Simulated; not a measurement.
# CaAu2Ge2, PBE: a self-consistent calculation at fixed positions

Program: an electronic-structure code (development build), plane waves with its own PAW datasets. The cell is strained, with displaced atoms. It was generated, and needn't be a real material.

## Input

Lengths are in Å, energies in eV and positions fractional. Keys for the starting density, mixing and convergence are left out.

```yaml
crystal:
  lattice:
    - [-0.001851, 4.470208, -0.026525]
    - [4.444609, -0.001851, 0.008667]
    - [2.211372, 2.264805, -5.223143]
  atoms:
    - { symbol: Ca, position: [0.973507, 0.064238, 0.940578] }
    - { symbol: Au, position: [0.726309, 0.26222, 0.53286] }
    - { symbol: Au, position: [0.329194, 0.676415, 0.516732] }
    - { symbol: Ge, position: [0.391594, 0.392528, 0.238371] }
    - { symbol: Ge, position: [0.649136, 0.642195, 0.761916] }
kpoints:
  mp_grid: { grid: [5, 5, 4], shift: [0.0, 0.5, 0.5] }
magnetization:
  spin_polarized: false
scf:
  occupations: { method: fermi_dirac }
  lower_state_search: "off"
hamiltonian:
  pseudopotentials: { kind: paw }
  xc: pbe
basis:
  ecutwfc: 420
```

## Result

- Free energy: -36706.5599 eV per cell, -7341.3120 eV per atom (its zero depends on the PAW datasets)
- Energy extrapolated to zero smearing: -36706.5276 eV per cell
- Valence electrons: 76
- k-points at the start of the run: 50
- Spin: not polarised

Electrons near each atom are the smooth valence density's integral over a sphere (radii in Å: Ca 1.40, Au 1.40, Ge 1.40). The spheres may overlap, only waves up to 11 Å⁻¹ are summed, and the values aren't ionic charges.

| Atom | Electrons |
|---|---|
| Ca 1 | 8.46 |
| Au 2 | 18.08 |
| Au 3 | 18.10 |
| Ge 4 | 13.04 |
| Ge 5 | 13.24 |

Long-wave Fourier components of the smooth valence density, as its integral over the cell times exp(-iG·r), in electrons:

| h k l | d, Å | Re | Im |
|---|---|---|---|
| 0 0 1 | 5.214 | -22.5 | 7.86 |
| 1 0 1 | 4.126 | -3.90 | 3.33 |
| 0 1 0 | 4.094 | -17.0 | -2.54 |
| 1 0 0 | 4.091 | -17.5 | 4.75 |
| 0 1 1 | 4.083 | -0.84 | 1.99 |
| 1 -1 0 | 3.153 | 5.82 | 10.1 |
| 1 1 1 | 3.151 | 0.73 | -0.52 |
| 1 0 2 | 2.760 | 9.37 | 4.99 |
| 0 1 -1 | 2.743 | 19.8 | -3.30 |
| 0 1 2 | 2.733 | 7.86 | 1.49 |
| 1 0 -1 | 2.728 | 24.9 | -2.74 |
| 1 -1 1 | 2.711 | 20.5 | -5.00 |
| 1 1 2 | 2.703 | 27.7 | -4.34 |
| 1 1 0 | 2.690 | 25.5 | -0.69 |

This state isn't known to be the ground state.
